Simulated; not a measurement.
# Cu2F4, r2SCAN +U: a self-consistent calculation at fixed positions

Program: an electronic-structure code (development build), plane waves with its own PAW datasets. The cell is a known structure type with other elements put in, at an estimated volume. It was generated, and needn't be a real material.

## Input

Lengths are in Å, energies in eV and positions fractional. Keys for the starting density, mixing and convergence are left out.

```yaml
crystal:
  lattice:
    - [4.849937, 0.0, 0.0]
    - [0.0, 4.849937, 0.0]
    - [0.0, 0.0, 3.18811422]
  atoms:
    - { symbol: Cu, position: [0.0, 0.0, 0.0], spin: 1.0 }
    - { symbol: Cu, position: [0.5, 0.5, 0.5], spin: -1.0 }
    - { symbol: F, position: [0.304, 0.304, 0.0] }
    - { symbol: F, position: [0.696, 0.696, 0.0] }
    - { symbol: F, position: [0.804, 0.196, 0.5] }
    - { symbol: F, position: [0.196, 0.804, 0.5] }
kpoints:
  mp_grid: { grid: [4, 4, 6], shift: [0.5, 0.5, 0.0] }
magnetization:
  spin_polarized: true
scf:
  occupations: { method: fermi_dirac, width: 0.0972 }
hamiltonian:
  pseudopotentials: { kind: paw }
  xc: r2scan
  hubbard:
    projectors: all-electron-ortho-atomic
    sites: [{ species: Cu, l: d, u_eff: 3.5 }]
basis:
  ecutwfc: 500
```

## Result

- Free energy: -16499.3605 eV per cell, -2749.8934 eV per atom (its zero depends on the PAW datasets)
- Energy extrapolated to zero smearing: -16499.3605 eV per cell
- Valence electrons: 66
- k-points at the start of the run: 24
- Spin: collinear
- Total spin moment of the cell: about 0.0 μB

Electrons near each atom are the smooth valence density's integral over a sphere (radii in Å: Cu 1.40, F 0.96). The spheres may overlap, only waves up to 11 Å⁻¹ are summed, and the values aren't ionic charges. The spin moments are the program's own, from other spheres that don't overlap.

| Atom | Electrons | Spin moment, μB |
|---|---|---|
| Cu 1 | 18.25 | 0.85 |
| Cu 2 | 18.25 | -0.85 |
| F 3 | 6.74 | 0.02 |
| F 4 | 6.74 | 0.02 |
| F 5 | 6.74 | -0.02 |
| F 6 | 6.74 | -0.02 |

Long-wave Fourier components of the smooth valence density, as its integral over the cell times exp(-iG·r), in electrons:

| h k l | d, Å | Re | Im |
|---|---|---|---|
| 1 1 0 | 3.429 | 32.7 | 0.00 |
| 1 -1 0 | 3.429 | 32.7 | 0.00 |
| 0 1 1 | 2.664 | 20.3 | 0.00 |
| 0 1 -1 | 2.664 | 20.3 | 0.00 |
| 1 0 1 | 2.664 | 20.3 | 0.00 |
| 1 0 -1 | 2.664 | 20.3 | 0.00 |
| 0 2 0 | 2.425 | 11.0 | 0.00 |
| 2 0 0 | 2.425 | 11.0 | 0.00 |
| 1 1 1 | 2.335 | -16.4 | 0.00 |
| 1 1 -1 | 2.335 | -16.4 | 0.00 |
| 1 -1 1 | 2.335 | 16.4 | 0.00 |
| 1 -1 -1 | 2.335 | 16.4 | 0.00 |
| 1 2 0 | 2.169 | 10.4 | 0.00 |
| 1 -2 0 | 2.169 | -10.4 | 0.00 |

This state isn't known to be the ground state.
